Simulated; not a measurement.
# Fe4Er2, r2SCAN: a self-consistent calculation at fixed positions

Program: an electronic-structure code (development build), plane waves with its own PAW datasets. The cell is a known structure type with other elements put in, then strained and with its atoms displaced. It was generated, and needn't be a real material.

## Input

Lengths are in Å, energies in eV and positions fractional. Keys for the starting density, mixing and convergence are left out.

```yaml
crystal:
  lattice:
    - [-0.059343, 3.630467, 3.650336]
    - [3.598219, -0.023582, 3.614575]
    - [3.531761, 3.528247, 0.042877]
  atoms:
    - { symbol: Fe, position: [0.573841, 0.680401, 0.59502] }
    - { symbol: Fe, position: [0.15467, 0.578343, 0.631849] }
    - { symbol: Fe, position: [0.636198, 0.639304, 0.0927] }
    - { symbol: Fe, position: [0.613709, 0.161297, 0.612323] }
    - { symbol: Er, position: [0.002679, 0.011675, 0.996789] }
    - { symbol: Er, position: [0.21274, 0.254696, 0.273502] }
kpoints:
  mp_grid: { grid: [4, 4, 5], shift: [0.5, 0.0, 0.0] }
magnetization:
  spin_polarized: false
scf:
  occupations: { method: fermi_dirac }
  lower_state_search: standard
hamiltonian:
  pseudopotentials: { kind: paw }
  xc: r2scan
basis:
  ecutwfc: 500
```

## Result

- Free energy: -42133.0119 eV per cell, -7022.1687 eV per atom (its zero depends on the PAW datasets)
- Energy extrapolated to zero smearing: -42132.5433 eV per cell
- Valence electrons: 108
- k-points at the start of the run: 40
- Spin: not polarised

Electrons near each atom are the smooth valence density's integral over a sphere (radii in Å: Fe 1.40, Er 1.40). The spheres may overlap, only waves up to 11 Å⁻¹ are summed, and the values aren't ionic charges.

| Atom | Electrons |
|---|---|
| Fe 1 | 15.85 |
| Fe 2 | 15.92 |
| Fe 3 | 15.81 |
| Fe 4 | 15.89 |
| Er 5 | 20.17 |
| Er 6 | 20.20 |

Long-wave Fourier components of the smooth valence density, as its integral over the cell times exp(-iG·r), in electrons:

| h k l | d, Å | Re | Im |
|---|---|---|---|
| 1 0 0 | 4.231 | -1.89 | -3.42 |
| 0 1 0 | 4.176 | -2.14 | -1.29 |
| 1 1 1 | 4.139 | -3.88 | -1.61 |
| 0 0 1 | 4.074 | -4.30 | 1.87 |
| 1 1 0 | 3.610 | -1.46 | -4.82 |
| 0 1 1 | 3.593 | 1.78 | 2.32 |
| 1 0 1 | 3.589 | 9.33 | -0.03 |
| 1 -1 0 | 2.585 | 24.9 | 12.5 |
| 2 1 1 | 2.574 | 26.6 | -1.29 |
| 1 2 1 | 2.550 | 25.6 | 6.63 |
| 1 0 -1 | 2.543 | 25.1 | 9.89 |
| 0 1 -1 | 2.518 | 24.2 | 4.55 |
| 1 1 2 | 2.496 | 26.1 | -7.53 |
| 2 0 1 | 2.199 | 14.7 | 23.9 |

This state isn't known to be the ground state.
